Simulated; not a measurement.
# Sr2VO4, PBE: a self-consistent calculation at fixed positions

Program: an electronic-structure code (development build), plane waves with its own PAW datasets. The cell is disordered. It was generated, and needn't be a real material.

## Input

Lengths are in Å, energies in eV and positions fractional. Keys for the starting density, mixing and convergence are left out.

```yaml
crystal:
  lattice:
    - [3.996262, 0.724138, 0.472899]
    - [0.25845, 4.42149, -0.559165]
    - [-0.710256, -0.248685, 5.455979]
  atoms:
    - { symbol: Sr, position: [0.96308, 0.108257, 0.415039] }
    - { symbol: Sr, position: [0.519168, 0.539742, 0.965904] }
    - { symbol: V, position: [0.936262, 0.95539, 0.891856] }
    - { symbol: O, position: [0.526573, 0.805735, 0.413515] }
    - { symbol: O, position: [0.836863, 0.652224, 0.572465] }
    - { symbol: O, position: [0.254165, 0.523602, 0.531995] }
    - { symbol: O, position: [0.378818, 0.067268, 0.736084] }
kpoints:
  mp_grid: { grid: [5, 4, 4], shift: [0.0, 0.0, 0.0] }
magnetization:
  spin_polarized: false
scf:
  occupations: { method: fermi_dirac }
  lower_state_search: "off"
hamiltonian:
  pseudopotentials: { kind: paw }
  xc: pbe
basis:
  ecutwfc: 420
```

## Result

- Free energy: -12261.2620 eV per cell, -1751.6089 eV per atom (its zero depends on the PAW datasets)
- Energy extrapolated to zero smearing: -12261.1411 eV per cell
- Valence electrons: 57
- k-points at the start of the run: 42
- Spin: not polarised

Electrons near each atom are the smooth valence density's integral over a sphere (radii in Å: Sr 1.40, V 1.40, O 0.95). The spheres may overlap, only waves up to 11 Å⁻¹ are summed, and the values aren't ionic charges.

| Atom | Electrons |
|---|---|
| Sr 1 | 8.34 |
| Sr 2 | 8.30 |
| V 3 | 12.16 |
| O 4 | 5.56 |
| O 5 | 5.59 |
| O 6 | 5.50 |
| O 7 | 5.53 |

Long-wave Fourier components of the smooth valence density, as its integral over the cell times exp(-iG·r), in electrons:

| h k l | d, Å | Re | Im |
|---|---|---|---|
| 0 0 1 | 5.420 | -6.00 | 10.9 |
| 0 1 0 | 4.289 | 6.99 | 7.96 |
| 1 0 0 | 3.990 | 2.73 | 2.40 |
| 0 1 -1 | 3.695 | 4.29 | -5.02 |
| 1 1 0 | 3.301 | 5.97 | 0.18 |
| 1 0 1 | 3.244 | 0.49 | 4.50 |
| 1 0 -1 | 3.184 | -1.76 | 1.41 |
| 0 1 1 | 3.107 | 2.65 | 1.89 |
| 1 1 -1 | 2.982 | 16.2 | 5.46 |
| 0 0 2 | 2.710 | 11.3 | 11.1 |
| 1 1 1 | 2.681 | 5.36 | 1.62 |
| 1 -1 0 | 2.648 | 12.7 | 5.15 |
| 1 -1 1 | 2.503 | 14.1 | -1.28 |
| 0 1 -2 | 2.499 | -6.97 | -5.96 |

This state isn't known to be the ground state.
